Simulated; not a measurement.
# Ge4Ca2Be4, a composed functional: a self-consistent calculation at fixed positions

Program: an electronic-structure code (development build), plane waves with its own PAW datasets. The cell is a known structure type with other elements put in, at an estimated volume, with no exact symmetry. It was generated, and needn't be a real material.

## Input

Lengths are in Å, energies in eV and positions fractional. Keys for the starting density, mixing and convergence are left out.

```yaml
crystal:
  lattice:
    - [3.99593904, 0.01581221, -0.00668873]
    - [0.01581221, 3.98496201, -0.02399428]
    - [-0.01650439, -0.05920877, 9.88672315]
  atoms:
    - { symbol: Ge, position: [0.277408, 0.266701, 0.354531] }
    - { symbol: Ge, position: [0.750266, 0.749438, 0.639319] }
    - { symbol: Ca, position: [0.252901, 0.291446, 0.730258] }
    - { symbol: Ca, position: [0.742302, 0.747261, 0.238711] }
    - { symbol: Be, position: [0.230053, 0.251284, 0.113238] }
    - { symbol: Be, position: [0.757722, 0.756142, 0.884214] }
    - { symbol: Ge, position: [0.76618, 0.205279, 0.009837] }
    - { symbol: Ge, position: [0.273474, 0.727907, 0.00729] }
    - { symbol: Be, position: [0.740186, 0.26234, 0.52203] }
    - { symbol: Be, position: [0.250206, 0.757715, 0.487434] }
kpoints:
  mp_grid: { grid: [5, 5, 2], shift: [0.0, 0.5, 0.5] }
magnetization:
  spin_polarized: false
scf:
  occupations: { method: fermi_dirac }
  lower_state_search: "off"
hamiltonian:
  pseudopotentials: { kind: paw }
  xc: { exchange: { pbe: 0.79, b88: 0.21 }, correlation: pbe }
basis:
  ecutwfc: 420
```

## Result

- Free energy: -21197.1335 eV per cell, -2119.7134 eV per atom (its zero depends on the PAW datasets)
- Energy extrapolated to zero smearing: -21197.1075 eV per cell
- Valence electrons: 84
- k-points at the start of the run: 25
- Spin: not polarised

Electrons near each atom are the smooth valence density's integral over a sphere (radii in Å: Ge 1.40, Ca 1.40, Be 1.31). The spheres may overlap, only waves up to 11 Å⁻¹ are summed, and the values aren't ionic charges.

| Atom | Electrons |
|---|---|
| Ge 1 | 13.06 |
| Ge 2 | 13.18 |
| Ca 3 | 8.55 |
| Ca 4 | 8.57 |
| Be 5 | 2.35 |
| Be 6 | 2.11 |
| Ge 7 | 13.22 |
| Ge 8 | 13.19 |
| Be 9 | 1.84 |
| Be 10 | 1.80 |

Long-wave Fourier components of the smooth valence density, as its integral over the cell times exp(-iG·r), in electrons:

| h k l | d, Å | Re | Im |
|---|---|---|---|
| 0 0 1 | 9.886 | 8.63 | -1.70 |
| 0 0 2 | 4.943 | 6.20 | -5.93 |
| 1 0 0 | 3.996 | -2.75 | 0.23 |
| 0 1 0 | 3.985 | -1.58 | 0.62 |
| 0 1 -1 | 3.711 | 7.68 | 2.01 |
| 1 0 -1 | 3.709 | 5.80 | -0.73 |
| 1 0 1 | 3.700 | -4.17 | 2.54 |
| 0 1 1 | 3.680 | -2.73 | 0.39 |
| 0 0 3 | 3.295 | 37.2 | -1.82 |
| 0 1 -2 | 3.121 | -13.7 | 1.47 |
| 1 0 -2 | 3.112 | -17.6 | 2.21 |
| 1 0 2 | 3.103 | 18.2 | -1.08 |
| 0 1 2 | 3.084 | 19.9 | 0.00 |
| 1 1 0 | 2.833 | -10.2 | 5.23 |

This state isn't known to be the ground state.
